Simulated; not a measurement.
# Hg2P2S6, a composed functional: a self-consistent calculation at fixed positions

Program: an electronic-structure code (development build), plane waves with its own PAW datasets. The cell is a known structure type with other elements put in, then strained and with its atoms displaced. It was generated, and needn't be a real material.

## Input

Lengths are in Å, energies in eV and positions fractional. Keys for the starting density, mixing and convergence are left out.

```yaml
crystal:
  lattice:
    - [3.108416, 5.361435, -0.015606]
    - [-3.102258, 5.35788, 0.007527]
    - [-3.128457, 1.779903, 6.542647]
  atoms:
    - { symbol: Hg, position: [0.320954, 0.33824, 0.996415] }
    - { symbol: Hg, position: [0.65566, 0.626176, 0.0143] }
    - { symbol: P, position: [0.048198, 0.907193, 0.163697] }
    - { symbol: P, position: [0.958379, 0.083724, 0.826687] }
    - { symbol: S, position: [0.774754, 0.135068, 0.267353] }
    - { symbol: S, position: [0.108701, 0.477836, 0.270642] }
    - { symbol: S, position: [0.380019, 0.823686, 0.26146] }
    - { symbol: S, position: [0.224083, 0.829039, 0.745001] }
    - { symbol: S, position: [0.878174, 0.492933, 0.769866] }
    - { symbol: S, position: [0.601484, 0.138456, 0.761959] }
kpoints:
  mp_grid: { grid: [4, 4, 3], shift: [0.0, 0.0, 0.5] }
magnetization:
  spin_polarized: false
scf:
  occupations: { method: fermi_dirac }
  lower_state_search: "off"
hamiltonian:
  pseudopotentials: { kind: paw }
  xc:
    exchange: { pbe: { weight: 1.0, kappa: 0.809, mu: 0.1569 } }
    correlation: lyp
basis:
  ecutwfc: 420
```

## Result

- Free energy: -34222.8912 eV per cell, -3422.2891 eV per atom (its zero depends on the PAW datasets)
- Energy extrapolated to zero smearing: -34222.8895 eV per cell
- Valence electrons: 86
- k-points at the start of the run: 26
- Spin: not polarised

Electrons near each atom are the smooth valence density's integral over a sphere (radii in Å: Hg 1.40, P 1.39, S 1.32). The spheres may overlap, only waves up to 11 Å⁻¹ are summed, and the values aren't ionic charges.

| Atom | Electrons |
|---|---|
| Hg 1 | 18.58 |
| Hg 2 | 18.63 |
| P 3 | 5.54 |
| P 4 | 5.41 |
| S 5 | 5.49 |
| S 6 | 5.23 |
| S 7 | 5.56 |
| S 8 | 5.54 |
| S 9 | 5.38 |
| S 10 | 5.36 |

Long-wave Fourier components of the smooth valence density, as the integral over the cell of the density times exp(-iG·r), in electrons:

| h k l | d, Å | Re | Im |
|---|---|---|---|
| 0 0 1 | 6.532 | 38.6 | -1.14 |
| 0 1 1 | 5.188 | -13.8 | -1.36 |
| 1 0 0 | 5.175 | -8.75 | -1.48 |
| 1 1 0 | 5.172 | -3.80 | -2.02 |
| 1 0 -1 | 4.728 | -10.5 | -0.77 |
| 1 1 1 | 4.699 | -9.12 | -2.53 |
| 0 1 0 | 4.699 | -13.6 | -1.75 |
| 0 1 2 | 3.630 | -15.0 | -1.76 |
| 1 1 -1 | 3.619 | -8.68 | -1.98 |
| 1 0 1 | 3.608 | -13.9 | -0.29 |
| 0 0 2 | 3.266 | 7.11 | 0.86 |
| 1 0 -2 | 3.178 | -16.2 | -2.45 |
| 1 1 2 | 3.162 | -15.0 | -2.21 |
| 0 1 -1 | 3.158 | -17.1 | -2.68 |

This state isn't known to be the ground state.
